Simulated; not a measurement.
# Nb6Tl2, a composed functional: a self-consistent calculation at fixed positions

Program: an electronic-structure code (development build), plane waves with its own PAW datasets. The cell matches entry 1521727 of the Crystallography Open Database, at 0.975 times its volume per atom.

## Input

Lengths are in Å, energies in eV and positions fractional. Keys for the starting density, mixing and convergence are left out.

```yaml
crystal:
  lattice:
    - [5.25258641, 0.0, 0.0]
    - [0.0, 5.25258641, 0.0]
    - [0.0, 0.0, 5.25258641]
  atoms:
    - { symbol: Nb, position: [0.25, 0.0, 0.5] }
    - { symbol: Nb, position: [0.5, 0.75, 0.0] }
    - { symbol: Nb, position: [0.75, 0.0, 0.5] }
    - { symbol: Nb, position: [0.5, 0.25, 0.0] }
    - { symbol: Nb, position: [0.0, 0.5, 0.75] }
    - { symbol: Nb, position: [0.0, 0.5, 0.25] }
    - { symbol: Tl, position: [0.0, 0.0, 0.0] }
    - { symbol: Tl, position: [0.5, 0.5, 0.5] }
kpoints:
  mp_grid: { grid: [4, 4, 4], shift: [0.0, 0.0, 0.0] }
magnetization:
  spin_polarized: false
scf:
  occupations: { method: fermi_dirac }
  lower_state_search: "off"
hamiltonian:
  pseudopotentials: { kind: paw }
  xc:
    exchange: { pbe: { weight: 1.0, kappa: 0.568, mu: 0.2208 } }
    correlation: pbe
basis:
  ecutwfc: 420
```

## Result

- Free energy: -50154.1596 eV per cell, -6269.2699 eV per atom (its zero depends on the PAW datasets)
- Energy extrapolated to zero smearing: -50153.9904 eV per cell
- Valence electrons: 104
- k-points at the start of the run: 10
- Spin: not polarised

Electrons near each atom are the smooth valence density's integral over a sphere (radii in Å: Nb 1.40, Tl 1.40). The spheres may overlap, only waves up to 11 Å⁻¹ are summed, and the values aren't ionic charges.

| Atom | Electrons |
|---|---|
| Nb 1 | 11.48 |
| Nb 2 | 11.48 |
| Nb 3 | 11.48 |
| Nb 4 | 11.48 |
| Nb 5 | 11.48 |
| Nb 6 | 11.48 |
| Tl 7 | 11.75 |
| Tl 8 | 11.75 |

Long-wave Fourier components of the smooth valence density, as its integral over the cell times exp(-iG·r), in electrons:

| h k l | d, Å | Re | Im |
|---|---|---|---|
| 0 1 1 | 3.714 | 0.12 | 0.00 |
| 0 1 -1 | 3.714 | 0.12 | 0.00 |
| 1 0 1 | 3.714 | 0.12 | 0.00 |
| 1 0 -1 | 3.714 | 0.12 | 0.00 |
| 1 1 0 | 3.714 | 0.12 | 0.00 |
| 1 -1 0 | 3.714 | 0.12 | 0.00 |
| 0 0 2 | 2.626 | 23.3 | 0.00 |
| 0 2 0 | 2.626 | 23.3 | 0.00 |
| 2 0 0 | 2.626 | 23.3 | 0.00 |
| 0 1 2 | 2.349 | 19.5 | 0.00 |
| 0 1 -2 | 2.349 | 19.5 | 0.00 |
| 0 2 1 | 2.349 | -19.5 | 0.00 |
| 0 2 -1 | 2.349 | -19.5 | 0.00 |
| 1 0 2 | 2.349 | -19.5 | 0.00 |

This state isn't known to be the ground state.
